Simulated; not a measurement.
# CO2, revPBE0: a self-consistent calculation at fixed positions

Program: an electronic-structure code (development build), plane waves with its own PAW datasets. The system is an isolated atom, molecule or cluster in a periodic box.

## Input

Lengths are in Å, energies in eV and positions fractional. Keys for the starting density, mixing and convergence are left out.

```yaml
crystal:
  lattice:
    - [10.3746, 0.0, 0.0]
    - [0.0, 10.3746, 0.0]
    - [0.0, 0.0, 10.3746]
  atoms:
    - { symbol: C, position: [0.5, 0.5, 0.5] }
    - { symbol: O, position: [0.606255088, 0.5, 0.573712398] }
    - { symbol: O, position: [0.393744912, 0.5, 0.573712398] }
kpoints:
  mp_grid: { grid: [1, 1, 1], shift: [0, 0, 0] }
magnetization:
  spin_polarized: false
scf:
  occupations: { method: fermi_dirac }
hamiltonian:
  pseudopotentials: { kind: paw }
  xc: revpbe0
basis:
  ecutwfc: 420
```

## Result

- Free energy: -1381.9577 eV per cell, -460.6526 eV per atom (its zero depends on the PAW datasets)
- Valence electrons: 16
- k-points at the start of the run: 1
- Spin: not polarised

Electrons near each atom are the smooth valence density's integral over a sphere (radii in Å: C 1.06, O 0.95). The spheres may overlap, only waves up to 11 Å⁻¹ are summed, and the values aren't ionic charges.

| Atom | Electrons |
|---|---|
| C 1 | 4.44 |
| O 2 | 5.65 |
| O 3 | 5.65 |

Long-wave Fourier components of the smooth valence density, as its integral over the cell times exp(-iG·r), in electrons:

| h k l | d, Å | Re | Im |
|---|---|---|---|
| 0 0 1 | 10.375 | -14.2 | 5.37 |
| 0 1 0 | 10.375 | -15.4 | 0.00 |
| 1 0 0 | 10.375 | -12.8 | 0.00 |
| 0 1 1 | 7.336 | 13.7 | -5.20 |
| 0 1 -1 | 7.336 | 13.7 | 5.20 |
| 1 0 1 | 7.336 | 11.4 | -4.09 |
| 1 0 -1 | 7.336 | 11.4 | 4.09 |
| 1 1 0 | 7.336 | 12.3 | 0.00 |
| 1 -1 0 | 7.336 | 12.3 | 0.00 |
| 1 1 1 | 5.990 | -11.0 | 3.96 |
| 1 1 -1 | 5.990 | -11.0 | -3.96 |
| 1 -1 1 | 5.990 | -11.0 | 3.96 |
| 1 -1 -1 | 5.990 | -11.0 | -3.96 |
| 0 0 2 | 5.187 | 9.63 | -8.81 |

This state isn't known to be the ground state.
